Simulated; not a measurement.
# Ga2CdS4, r2SCAN: a self-consistent calculation at fixed positions

Program: an electronic-structure code (development build), plane waves with its own PAW datasets. The cell is strained, with displaced atoms. It was generated, and needn't be a real material.

## Input

Lengths are in Å, energies in eV and positions fractional. Keys for the starting density, mixing and convergence are left out.

```yaml
crystal:
  lattice:
    - [-0.046087, 5.550428, 0.017951]
    - [5.533937, -0.046087, -0.033309]
    - [2.774014, 2.735955, -5.065378]
  atoms:
    - { symbol: Ga, position: [0.520149, 0.511614, 0.990188] }
    - { symbol: Ga, position: [0.742152, 0.255062, 0.510265] }
    - { symbol: Cd, position: [0.011636, 0.012938, 0.999295] }
    - { symbol: S, position: [0.403879, 0.414333, 0.711494] }
    - { symbol: S, position: [0.598399, 0.119944, 0.273391] }
    - { symbol: S, position: [0.873617, 0.867347, 0.712817] }
    - { symbol: S, position: [0.122907, 0.596153, 0.287699] }
kpoints:
  mp_grid: { grid: [4, 4, 4], shift: [0.5, 0.0, 0.5] }
magnetization:
  spin_polarized: false
scf:
  occupations: { method: fermi_dirac }
  lower_state_search: "off"
hamiltonian:
  pseudopotentials: { kind: paw }
  xc: r2scan
basis:
  ecutwfc: 500
```

## Result

- Free energy: -19477.5951 eV per cell, -2782.5136 eV per atom (its zero depends on the PAW datasets)
- Energy extrapolated to zero smearing: -19477.5951 eV per cell
- Valence electrons: 70
- k-points at the start of the run: 32
- Spin: not polarised

Electrons near each atom are the smooth valence density's integral over a sphere (radii in Å: Ga 1.40, Cd 1.40, S 1.32). The spheres may overlap, only waves up to 11 Å⁻¹ are summed, and the values aren't ionic charges.

| Atom | Electrons |
|---|---|
| Ga 1 | 12.22 |
| Ga 2 | 12.39 |
| Cd 3 | 18.78 |
| S 4 | 5.43 |
| S 5 | 5.38 |
| S 6 | 5.43 |
| S 7 | 5.38 |

Long-wave Fourier components of the smooth valence density, as the integral over the cell of the density times exp(-iG·r), in electrons:

| h k l | d, Å | Re | Im |
|---|---|---|---|
| 0 0 1 | 5.057 | 13.1 | 1.35 |
| 0 1 1 | 4.879 | 5.95 | 8.87 |
| 1 0 0 | 4.878 | 4.42 | 11.2 |
| 1 0 1 | 4.853 | 4.54 | -11.1 |
| 0 1 0 | 4.830 | 4.26 | -10.9 |
| 1 -1 0 | 3.951 | 15.6 | -1.04 |
| 1 1 1 | 3.886 | 15.3 | -3.57 |
| 1 -1 -1 | 3.133 | 31.9 | -10.9 |
| 1 -1 1 | 3.094 | 31.8 | 11.2 |
| 1 1 2 | 3.087 | 32.3 | -14.3 |
| 1 1 0 | 3.076 | 31.5 | 6.97 |
| 0 1 2 | 2.894 | 3.40 | -10.3 |
| 1 0 -1 | 2.890 | 6.04 | -7.84 |
| 1 0 2 | 2.873 | 6.08 | 8.08 |

This state isn't known to be the ground state.
